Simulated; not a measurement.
# Tl2Os2LuSi2, a composed functional: a self-consistent calculation at fixed positions

Program: an electronic-structure code (development build), plane waves with its own PAW datasets. The cell is a stack of two films. It was generated, and needn't be a real material.

## Input

Lengths are in Å, energies in eV and positions fractional. Keys for the starting density, mixing and convergence are left out.

```yaml
crystal:
  lattice:
    - [3.677142, 0.103163, 0.008441]
    - [-0.933241, -3.677827, -0.018633]
    - [0.023369, 0.049269, 10.702197]
  atoms:
    - { symbol: Tl, position: [0.845717, 0.190821, 0.10896] }
    - { symbol: Tl, position: [0.486888, 0.55831, 0.30851] }
    - { symbol: Os, position: [0.848573, 0.299932, 0.906164] }
    - { symbol: Os, position: [0.34617, 0.817826, 0.921407] }
    - { symbol: Lu, position: [0.424766, 0.364837, 0.641105] }
    - { symbol: Si, position: [0.837167, 0.862037, 0.780063] }
    - { symbol: Si, position: [0.810267, 0.841426, 0.491121] }
kpoints:
  mp_grid: { grid: [5, 5, 2], shift: [0.5, 0.0, 0.5] }
magnetization:
  spin_polarized: false
scf:
  occupations: { method: fermi_dirac }
  lower_state_search: "off"
hamiltonian:
  pseudopotentials: { kind: paw }
  xc: { exchange: pbe, correlation: lda }
basis:
  ecutwfc: 420
```

## Result

- Free energy: -62132.8119 eV per cell, -8876.1160 eV per atom (its zero depends on the PAW datasets)
- Energy extrapolated to zero smearing: -62132.7387 eV per cell
- Valence electrons: 91
- k-points at the start of the run: 25
- Spin: not polarised

Electrons near each atom are the smooth valence density's integral over a sphere (radii in Å: Tl 1.40, Os 1.40, Lu 1.40, Si 1.40). The spheres may overlap, only waves up to 11 Å⁻¹ are summed, and the values aren't ionic charges.

| Atom | Electrons |
|---|---|
| Tl 1 | 11.77 |
| Tl 2 | 11.42 |
| Os 3 | 16.08 |
| Os 4 | 15.57 |
| Lu 5 | 23.06 |
| Si 6 | 4.48 |
| Si 7 | 3.38 |

Long-wave Fourier components of the smooth valence density, as its integral over the cell times exp(-iG·r), in electrons:

| h k l | d, Å | Re | Im |
|---|---|---|---|
| 0 0 1 | 10.702 | 13.0 | 18.5 |
| 0 0 2 | 5.351 | 2.55 | 0.14 |
| 0 1 0 | 3.650 | -14.1 | -16.7 |
| 0 0 3 | 3.567 | 16.3 | 24.6 |
| 1 0 0 | 3.539 | -18.6 | 0.41 |
| 0 1 -1 | 3.464 | 4.54 | 4.20 |
| 0 1 1 | 3.445 | 21.7 | -2.18 |
| 1 0 1 | 3.362 | 23.9 | 1.82 |
| 1 0 -1 | 3.358 | 7.88 | 15.7 |
| 0 1 -2 | 3.028 | 28.6 | -4.47 |
| 0 1 2 | 3.003 | -11.4 | 6.16 |
| 1 -1 0 | 2.980 | 2.92 | 7.19 |
| 1 0 2 | 2.954 | 5.16 | 9.35 |
| 1 0 -2 | 2.949 | 10.6 | -5.47 |

This state isn't known to be the ground state.
